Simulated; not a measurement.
# Mn2Ti2SBeO4, r2SCAN: a self-consistent calculation at fixed positions

Program: an electronic-structure code (development build), plane waves with its own PAW datasets. The cell is a stack of two films. It was generated, and needn't be a real material.

## Input

Lengths are in Å, energies in eV and positions fractional. Keys for the starting density, mixing and convergence are left out.

```yaml
crystal:
  lattice:
    - [4.271651, -0.057429, -0.118049]
    - [2.08458, 3.895235, -0.071368]
    - [-0.210669, -0.024686, 7.872414]
  atoms:
    - { symbol: Mn, position: [0.884168, 0.183618, 0.047947], spin: 4.5 }
    - { symbol: Mn, position: [0.55465, 0.84265, 0.240269], spin: -4.5 }
    - { symbol: Ti, position: [0.212172, 0.52395, 0.148794], spin: 1.0 }
    - { symbol: Ti, position: [0.880887, 0.171713, 0.342568], spin: -1.0 }
    - { symbol: S, position: [0.984174, 0.187362, 0.72975], spin: 0.0 }
    - { symbol: Be, position: [0.652535, 0.833408, 0.868279], spin: 0.0 }
    - { symbol: O, position: [0.874532, 0.938955, 0.72622], spin: 0.0 }
    - { symbol: O, position: [0.692627, 0.515171, 0.78253], spin: 0.0 }
    - { symbol: O, position: [0.261352, 0.082387, 0.871215], spin: 0.0 }
    - { symbol: O, position: [0.085557, 0.238153, 0.52954], spin: 0.0 }
kpoints:
  mp_grid: { grid: [5, 5, 3], shift: [0.0, 0.0, 0.0] }
magnetization:
  spin_polarized: true
scf:
  occupations: { method: fermi_dirac }
hamiltonian:
  pseudopotentials: { kind: paw }
  xc: r2scan
basis:
  ecutwfc: 500
```

## Result

- Free energy: -16084.4570 eV per cell, -1608.4457 eV per atom (its zero depends on the PAW datasets)
- Energy extrapolated to zero smearing: -16084.3907 eV per cell
- Valence electrons: 86
- k-points at the start of the run: 38
- Spin: collinear
- Total spin moment of the cell: about -4.0 μB

Electrons near each atom are the smooth valence density's integral over a sphere (radii in Å: Mn 1.40, Ti 1.40, S 1.32, Be 1.31, O 0.95). The spheres may overlap, only waves up to 11 Å⁻¹ are summed, and the values aren't ionic charges. The spin moments are the program's own, from other spheres that don't overlap.

| Atom | Electrons | Spin moment, μB |
|---|---|---|
| Mn 1 | 14.74 | -2.85 |
| Mn 2 | 14.45 | -3.32 |
| Ti 3 | 11.00 | 1.14 |
| Ti 4 | 11.63 | 0.54 |
| S 5 | 9.85 | 0.03 |
| Be 6 | 4.56 | 0.01 |
| O 7 | 6.17 | -0.01 |
| O 8 | 6.10 | -0.01 |
| O 9 | 6.09 | 0.00 |
| O 10 | 5.81 | 0.01 |

Long-wave Fourier components of the smooth valence density, as its integral over the cell times exp(-iG·r), in electrons:

| h k l | d, Å | Re | Im |
|---|---|---|---|
| 0 0 1 | 7.863 | 13.9 | -13.7 |
| 0 0 2 | 3.932 | -16.4 | -5.13 |
| 0 1 0 | 3.923 | 12.9 | -14.6 |
| 1 0 0 | 3.791 | 14.4 | 11.0 |
| 1 1 0 | 3.706 | 7.47 | -17.6 |
| 0 1 -1 | 3.521 | -4.81 | -0.81 |
| 0 1 1 | 3.500 | 2.76 | -1.10 |
| 1 0 -1 | 3.476 | -0.24 | -6.41 |
| 1 1 -1 | 3.420 | 1.88 | -0.06 |
| 1 0 1 | 3.356 | -0.61 | 5.97 |
| 1 1 1 | 3.289 | 6.54 | 2.95 |
| 1 0 -2 | 2.792 | 16.9 | -2.36 |
| 0 1 -2 | 2.787 | -4.24 | -24.6 |
| 1 1 -2 | 2.768 | -2.40 | -0.21 |

This state isn't known to be the ground state.
